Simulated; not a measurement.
# Fe4Yb4Ge4, r2SCAN: a self-consistent calculation at fixed positions

Program: an electronic-structure code (development build), plane waves with its own PAW datasets. The cell is strained, with displaced atoms. It was generated, and needn't be a real material.

## Input

Lengths are in Å, energies in eV and positions fractional. Keys for the starting density, mixing and convergence are left out.

```yaml
crystal:
  lattice:
    - [0.002506, 7.819421, -0.082388]
    - [5.217115, -1.953153, 0.119975]
    - [-1.287785, 2.01062, -5.285487]
  atoms:
    - { symbol: Fe, position: [0.094897, 0.814078, 0.395102] }
    - { symbol: Fe, position: [0.601258, 0.7858, 0.416079] }
    - { symbol: Fe, position: [0.404035, 0.217582, 0.599237] }
    - { symbol: Fe, position: [0.902147, 0.195468, 0.604948] }
    - { symbol: Yb, position: [0.221013, 0.679744, 0.795303] }
    - { symbol: Yb, position: [0.726886, 0.643492, 0.783421] }
    - { symbol: Yb, position: [0.26892, 0.338089, 0.220246] }
    - { symbol: Yb, position: [0.766112, 0.328301, 0.231781] }
    - { symbol: Ge, position: [0.071074, 0.124237, 0.803537] }
    - { symbol: Ge, position: [0.577106, 0.115707, 0.814911] }
    - { symbol: Ge, position: [0.418227, 0.899553, 0.195576] }
    - { symbol: Ge, position: [0.91131, 0.890122, 0.194386] }
kpoints:
  mp_grid: { grid: [3, 4, 4], shift: [0.5, 0.5, 0.0] }
magnetization:
  spin_polarized: false
scf:
  occupations: { method: methfessel_paxton, width: 0.2893 }
  lower_state_search: standard
hamiltonian:
  pseudopotentials: { kind: paw }
  xc: r2scan
basis:
  ecutwfc: 500
```

## Result

- Free energy: -90377.8736 eV per cell, -7531.4895 eV per atom (its zero depends on the PAW datasets)
- Energy extrapolated to zero smearing: -90377.9858 eV per cell
- Valence electrons: 216
- k-points at the start of the run: 24
- Spin: not polarised

Electrons near each atom are the smooth valence density's integral over a sphere (radii in Å: Fe 1.40, Yb 1.40, Ge 1.40). The spheres may overlap, only waves up to 11 Å⁻¹ are summed, and the values aren't ionic charges.

| Atom | Electrons |
|---|---|
| Fe 1 | 15.83 |
| Fe 2 | 15.74 |
| Fe 3 | 15.75 |
| Fe 4 | 15.91 |
| Yb 5 | 22.10 |
| Yb 6 | 22.14 |
| Yb 7 | 22.09 |
| Yb 8 | 22.12 |
| Ge 9 | 13.41 |
| Ge 10 | 13.37 |
| Ge 11 | 13.33 |
| Ge 12 | 13.43 |

Long-wave Fourier components of the smooth valence density, as its integral over the cell times exp(-iG·r), in electrons:

| h k l | d, Å | Re | Im |
|---|---|---|---|
| 1 0 0 | 7.059 | 0.59 | 1.74 |
| 0 0 1 | 5.239 | -12.9 | 0.12 |
| 0 1 0 | 5.045 | 10.8 | -2.99 |
| 1 0 1 | 4.874 | -0.53 | -2.51 |
| 1 -1 0 | 4.721 | 1.83 | -3.58 |
| 1 -1 1 | 4.588 | -3.77 | -1.58 |
| 0 1 -1 | 4.213 | -0.68 | 4.23 |
| 1 0 -1 | 3.755 | 1.36 | -3.32 |
| 1 1 0 | 3.679 | 4.28 | -1.05 |
| 2 -1 1 | 3.563 | -23.1 | 2.64 |
| 2 0 0 | 3.530 | -29.2 | -2.22 |
| 2 0 1 | 3.373 | 5.37 | 3.52 |
| 2 -1 0 | 3.323 | 18.2 | 4.51 |
| 0 1 1 | 3.242 | -13.7 | -0.64 |

This state isn't known to be the ground state.
